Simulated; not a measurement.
# O4Ag2In2, a composed functional: a self-consistent calculation at fixed positions

Program: an electronic-structure code (development build), plane waves with its own PAW datasets. The cell is a known structure type with other elements put in, then strained and with its atoms displaced. It was generated, and needn't be a real material.

## Input

Lengths are in Å, energies in eV and positions fractional. Keys for the starting density, mixing and convergence are left out.

```yaml
crystal:
  lattice:
    - [1.698602, 2.892898, 0.009312]
    - [-1.59845, 2.835075, -0.119912]
    - [0.485325, -0.23982, 12.402719]
  atoms:
    - { symbol: O, position: [0.35404, 0.342233, 0.081767] }
    - { symbol: O, position: [0.676508, 0.677281, 0.589747] }
    - { symbol: O, position: [0.346976, 0.339284, 0.41864] }
    - { symbol: O, position: [0.68364, 0.690449, 0.896786] }
    - { symbol: Ag, position: [0.380436, 0.319421, 0.25921] }
    - { symbol: Ag, position: [0.750178, 0.622284, 0.750601] }
    - { symbol: In, position: [0.983894, 0.991239, 0.008664] }
    - { symbol: In, position: [0.983152, 0.892885, 0.511112] }
kpoints:
  mp_grid: { grid: [6, 6, 2], shift: [0.0, 0.0, 0.5] }
magnetization:
  spin_polarized: false
scf:
  occupations: { method: fermi_dirac, width: 0.0238 }
  lower_state_search: "off"
hamiltonian:
  pseudopotentials: { kind: paw }
  xc: { exchange: r2scan, correlation: pbe }
basis:
  ecutwfc: 500
```

## Result

- Free energy: -28701.5454 eV per cell, -3587.6932 eV per atom (its zero depends on the PAW datasets)
- Energy extrapolated to zero smearing: -28701.5441 eV per cell
- Valence electrons: 88
- k-points at the start of the run: 36
- Spin: not polarised

Electrons near each atom are the smooth valence density's integral over a sphere (radii in Å: O 0.95, Ag 1.40, In 1.40). The spheres may overlap, only waves up to 11 Å⁻¹ are summed, and the values aren't ionic charges.

| Atom | Electrons |
|---|---|
| O 1 | 5.76 |
| O 2 | 5.86 |
| O 3 | 5.82 |
| O 4 | 5.77 |
| Ag 5 | 18.12 |
| Ag 6 | 18.53 |
| In 7 | 11.59 |
| In 8 | 12.15 |

Long-wave Fourier components of the smooth valence density, as the integral over the cell of the density times exp(-iG·r), in electrons:

| h k l | d, Å | Re | Im |
|---|---|---|---|
| 0 0 1 | 12.367 | -1.28 | 1.20 |
| 0 0 2 | 6.183 | -2.24 | -0.22 |
| 0 0 3 | 4.122 | 1.18 | -0.19 |
| 0 0 4 | 3.092 | 29.5 | -8.02 |
| 1 0 0 | 2.898 | -3.49 | 6.22 |
| 1 1 0 | 2.861 | -8.87 | 10.6 |
| 1 0 1 | 2.853 | -27.8 | 9.86 |
| 1 1 -1 | 2.813 | -25.2 | 2.38 |
| 0 1 0 | 2.806 | -9.20 | 2.84 |
| 1 0 -1 | 2.791 | 28.5 | -8.83 |
| 0 1 -1 | 2.789 | 29.5 | -0.20 |
| 1 1 1 | 2.763 | 29.1 | -10.2 |
| 0 1 1 | 2.686 | -24.5 | -6.37 |
| 1 0 2 | 2.675 | 18.8 | -5.59 |

This state isn't known to be the ground state.
